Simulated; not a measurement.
# Se4Cu2Al2, PBE: a self-consistent calculation at fixed positions

Program: an electronic-structure code (development build), plane waves with its own PAW datasets. The cell is strained, with displaced atoms. It was generated, and needn't be a real material.

## Input

Lengths are in Å, energies in eV and positions fractional. Keys for the starting density, mixing and convergence are left out.

```yaml
crystal:
  lattice:
    - [0.002889, 5.700114, -0.062507]
    - [5.625295, 0.002889, -0.016544]
    - [2.830177, 2.912272, -5.469314]
  atoms:
    - { symbol: Se, position: [0.368479, 0.377956, 0.758452] }
    - { symbol: Se, position: [0.624337, 0.129961, 0.237311] }
    - { symbol: Se, position: [0.880829, 0.851532, 0.749667] }
    - { symbol: Se, position: [0.139648, 0.623354, 0.242552] }
    - { symbol: Cu, position: [0.001385, 0.002562, 0.004579] }
    - { symbol: Cu, position: [0.744343, 0.250149, 0.502214] }
    - { symbol: Al, position: [0.491579, 0.515026, 0.984625] }
    - { symbol: Al, position: [0.232045, 0.750367, 0.50417] }
kpoints:
  mp_grid: { grid: [4, 4, 4], shift: [0.0, 0.5, 0.5] }
magnetization:
  spin_polarized: false
scf:
  occupations: { method: fermi_dirac }
  lower_state_search: "off"
hamiltonian:
  pseudopotentials: { kind: paw }
  xc: pbe
basis:
  ecutwfc: 420
```

## Result

- Free energy: -36206.2522 eV per cell, -4525.7815 eV per atom (its zero depends on the PAW datasets)
- Energy extrapolated to zero smearing: -36206.2521 eV per cell
- Valence electrons: 108
- k-points at the start of the run: 32
- Spin: not polarised

Electrons near each atom are the smooth valence density's integral over a sphere (radii in Å: Se 1.40, Cu 1.40, Al 1.40). The spheres may overlap, only waves up to 11 Å⁻¹ are summed, and the values aren't ionic charges.

| Atom | Electrons |
|---|---|
| Se 1 | 15.23 |
| Se 2 | 15.16 |
| Se 3 | 15.27 |
| Se 4 | 15.23 |
| Cu 5 | 18.56 |
| Cu 6 | 18.45 |
| Al 7 | 2.38 |
| Al 8 | 2.30 |

Long-wave Fourier components of the smooth valence density, as the integral over the cell of the density times exp(-iG·r), in electrons:

| h k l | d, Å | Re | Im |
|---|---|---|---|
| 0 0 1 | 5.429 | 2.48 | -0.04 |
| 1 0 1 | 5.093 | 14.7 | -15.0 |
| 0 1 1 | 5.007 | 13.6 | 12.6 |
| 1 0 0 | 5.001 | 14.9 | 13.7 |
| 0 1 0 | 4.983 | 13.4 | -14.6 |
| 1 1 1 | 4.005 | 0.04 | -2.04 |
| 1 -1 0 | 4.002 | -0.15 | -1.17 |
| 1 1 2 | 3.254 | 33.4 | -46.7 |
| 1 -1 1 | 3.239 | 32.6 | 45.7 |
| 1 -1 -1 | 3.204 | 28.1 | -43.6 |
| 1 1 0 | 3.193 | 30.8 | 45.4 |
| 1 0 2 | 3.086 | 15.6 | 14.3 |
| 0 1 2 | 3.052 | 15.9 | -17.7 |
| 0 1 -1 | 3.035 | 15.3 | 14.8 |

This state isn't known to be the ground state.
